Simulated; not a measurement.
# LaN, a composed functional: a self-consistent calculation at fixed positions

Program: an electronic-structure code (development build), plane waves with its own PAW datasets. The cell matches entry 1537959 of the Crystallography Open Database, at 0.976 times its volume per atom.

## Input

Lengths are in Å, energies in eV and positions fractional. Keys for the starting density, mixing and convergence are left out.

```yaml
crystal:
  lattice:
    - [0.0, 2.62400668, 2.62400668]
    - [2.62400668, 0.0, 2.62400668]
    - [2.62400668, 2.62400668, 0.0]
  atoms:
    - { symbol: La, position: [0.0, 0.0, 0.0] }
    - { symbol: "N", position: [0.5, 0.5, 0.5] }
kpoints:
  mp_grid: { grid: [6, 6, 6], shift: [0.0, 0.0, 0.0] }
magnetization:
  spin_polarized: false
scf:
  occupations: { method: fermi_dirac, width: 0.1124 }
  lower_state_search: "off"
hamiltonian:
  pseudopotentials: { kind: paw }
  xc: { exchange: { pbe: 0.67, b88: 0.33 }, correlation: pbe }
basis:
  ecutwfc: 420
```

## Result

- Free energy: -6645.0228 eV per cell, -3322.5114 eV per atom (its zero depends on the PAW datasets)
- Energy extrapolated to zero smearing: -6645.0156 eV per cell
- Valence electrons: 16
- k-points at the start of the run: 16
- Spin: not polarised

Electrons near each atom are the smooth valence density's integral over a sphere (radii in Å: La 1.40, N 1.02). The spheres may overlap, only waves up to 11 Å⁻¹ are summed, and the values aren't ionic charges.

| Atom | Electrons |
|---|---|
| La 1 | 8.30 |
| N 2 | 4.75 |

Long-wave Fourier components of the smooth valence density, as its integral over the cell times exp(-iG·r), in electrons:

| h k l | d, Å | Re | Im |
|---|---|---|---|
| 0 0 1 | 3.030 | 0.57 | 0.00 |
| 0 1 0 | 3.030 | 0.57 | 0.00 |
| 1 0 0 | 3.030 | 0.57 | 0.00 |
| 1 1 1 | 3.030 | 0.57 | 0.00 |
| 0 1 1 | 2.624 | 6.27 | 0.00 |
| 1 0 1 | 2.624 | 6.27 | 0.00 |
| 1 1 0 | 2.624 | 6.27 | 0.00 |
| 0 1 -1 | 1.855 | 2.71 | 0.00 |
| 1 0 -1 | 1.855 | 2.71 | 0.00 |
| 1 1 2 | 1.855 | 2.71 | 0.00 |
| 1 2 1 | 1.855 | 2.71 | 0.00 |
| 1 -1 0 | 1.855 | 2.71 | 0.00 |
| 2 1 1 | 1.855 | 2.71 | 0.00 |
| 0 1 2 | 1.582 | -0.81 | 0.00 |

This state isn't known to be the ground state.
